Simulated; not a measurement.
# Cl, PBE: a self-consistent calculation at fixed positions

Program: an electronic-structure code (development build), plane waves with its own PAW datasets. The system is an isolated atom, molecule or cluster in a periodic box.

## Input

Lengths are in Å, energies in eV and positions fractional. Keys for the starting density, mixing and convergence are left out.

```yaml
crystal:
  lattice:
    - [8.601659, 0.0, 0.0]
    - [0.0, 9.072273, 0.0]
    - [0.0, 0.0, 8.516573]
  atoms:
    - { symbol: Cl, position: [0.5, 0.5, 0.5], spin: -1.0 }
kpoints:
  mp_grid: { grid: [1, 1, 1], shift: [0.0, 0.0, 0.0] }
magnetization:
  spin_polarized: true
scf:
  occupations: { method: gaussian, width: 0.1694 }
hamiltonian:
  pseudopotentials: { kind: paw }
  xc: pbe
basis:
  ecutwfc: 420
```

## Result

- Free energy: -1078.0391 eV per cell, -1078.0391 eV per atom (its zero depends on the PAW datasets)
- Energy extrapolated to zero smearing: -1077.9738 eV per cell
- Valence electrons: 7
- k-points at the start of the run: 1
- Spin: collinear
- Total spin moment of the cell: about -1.0 μB

Electrons near each atom are the smooth valence density's integral over a sphere (radii in Å: Cl 1.28). The spheres may overlap, only waves up to 11 Å⁻¹ are summed, and the values aren't ionic charges. The spin moments are the program's own, from other spheres that don't overlap.

| Atom | Electrons | Spin moment, μB |
|---|---|---|
| Cl 1 | 5.82 | -1.00 |

Long-wave Fourier components of the smooth valence density, as its integral over the cell times exp(-iG·r), in electrons:

| h k l | d, Å | Re | Im |
|---|---|---|---|
| 0 1 0 | 9.072 | -6.44 | 0.00 |
| 1 0 0 | 8.602 | -6.38 | 0.00 |
| 0 0 1 | 8.517 | -6.37 | 0.00 |
| 1 1 0 | 6.242 | 5.89 | 0.00 |
| 1 -1 0 | 6.242 | 5.89 | 0.00 |
| 0 1 1 | 6.209 | 5.88 | 0.00 |
| 0 1 -1 | 6.209 | 5.88 | 0.00 |
| 1 0 1 | 6.052 | 5.82 | 0.00 |
| 1 0 -1 | 6.052 | 5.82 | 0.00 |
| 1 1 1 | 5.035 | -5.37 | 0.00 |
| 1 1 -1 | 5.035 | -5.37 | 0.00 |
| 1 -1 1 | 5.035 | -5.37 | 0.00 |
| 1 -1 -1 | 5.035 | -5.37 | 0.00 |
| 0 2 0 | 4.536 | 5.06 | 0.00 |

This state isn't known to be the ground state.
